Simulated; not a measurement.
# Pd2Sb2Se10Rb2, r2SCAN: a self-consistent calculation at fixed positions

Program: an electronic-structure code (development build), plane waves with its own PAW datasets. The cell is a known structure type with other elements put in, then strained and with its atoms displaced. It was generated, and needn't be a real material.

## Input

Lengths are in Å, energies in eV and positions fractional. Keys for the starting density, mixing and convergence are left out.

```yaml
crystal:
  lattice:
    - [6.086195, -0.156518, -0.126095]
    - [-0.181899, 7.432032, -0.202631]
    - [-2.038896, -0.197143, 8.740924]
  atoms:
    - { symbol: Pd, position: [0.497936, 0.992236, 0.491407], spin: 1.0 }
    - { symbol: Pd, position: [0.500443, 0.507535, 0.504046], spin: -1.0 }
    - { symbol: Sb, position: [0.098329, 0.261466, 0.597711] }
    - { symbol: Sb, position: [0.883221, 0.739983, 0.394194] }
    - { symbol: Se, position: [0.730828, 0.233051, 0.642643] }
    - { symbol: Se, position: [0.294999, 0.751991, 0.377544] }
    - { symbol: Se, position: [0.700567, 0.234884, 0.877999] }
    - { symbol: Se, position: [0.289661, 0.760845, 0.106669] }
    - { symbol: Se, position: [0.038479, 0.76208, 0.672145] }
    - { symbol: Se, position: [0.959184, 0.256977, 0.323089] }
    - { symbol: Se, position: [0.31021, 0.983709, 0.710061] }
    - { symbol: Se, position: [0.683906, 0.476054, 0.284374] }
    - { symbol: Se, position: [0.705553, 0.023432, 0.287497] }
    - { symbol: Se, position: [0.322481, 0.501713, 0.712085] }
    - { symbol: Rb, position: [0.239185, 0.244088, 0.059017] }
    - { symbol: Rb, position: [0.73848, 0.74761, 0.961982] }
kpoints:
  mp_grid: { grid: [3, 3, 2], shift: [0.0, 0.0, 0.5] }
magnetization:
  spin_polarized: true
scf:
  occupations: { method: fermi_dirac, width: 0.0243 }
hamiltonian:
  pseudopotentials: { kind: paw }
  xc: r2scan
basis:
  ecutwfc: 500
```

## Result

- Free energy: -88302.8293 eV per cell, -5518.9268 eV per atom (its zero depends on the PAW datasets)
- Energy extrapolated to zero smearing: -88302.8208 eV per cell
- Valence electrons: 244
- k-points at the start of the run: 9
- Spin: collinear, with every site's spin moment under 0.01 μB

Electrons near each atom are the smooth valence density's integral over a sphere (radii in Å: Pd 1.40, Sb 1.40, Se 1.40, Rb 1.40). The spheres may overlap, only waves up to 11 Å⁻¹ are summed, and the values aren't ionic charges.

| Atom | Electrons |
|---|---|
| Pd 1 | 17.70 |
| Pd 2 | 17.47 |
| Sb 3 | 13.61 |
| Sb 4 | 13.46 |
| Se 5 | 15.53 |
| Se 6 | 15.46 |
| Se 7 | 15.19 |
| Se 8 | 14.99 |
| Se 9 | 15.31 |
| Se 10 | 15.42 |
| Se 11 | 15.25 |
| Se 12 | 15.38 |
| Se 13 | 15.30 |
| Se 14 | 15.43 |
| Rb 15 | 7.49 |
| Rb 16 | 7.48 |

Long-wave Fourier components of the smooth valence density, as its integral over the cell times exp(-iG·r), in electrons:

| h k l | d, Å | Re | Im |
|---|---|---|---|
| 0 0 1 | 8.686 | -66.2 | 0.02 |
| 0 1 0 | 7.416 | 2.93 | -0.94 |
| 1 0 0 | 5.890 | -19.5 | 2.02 |
| 0 1 -1 | 5.806 | -18.0 | -2.51 |
| 1 0 -1 | 5.561 | -17.6 | 0.96 |
| 0 1 1 | 5.488 | 20.8 | 0.30 |
| 1 -1 0 | 4.758 | -35.4 | 4.62 |
| 1 -1 -1 | 4.497 | -14.4 | -3.89 |
| 1 1 0 | 4.479 | 37.4 | -2.63 |
| 1 1 -1 | 4.402 | 19.1 | -0.47 |
| 1 0 1 | 4.393 | 28.3 | -0.86 |
| 0 0 2 | 4.343 | -15.6 | -0.91 |
| 1 0 -2 | 4.005 | 24.1 | -2.35 |
| 1 -1 1 | 3.911 | 17.6 | -3.16 |

This state isn't known to be the ground state.
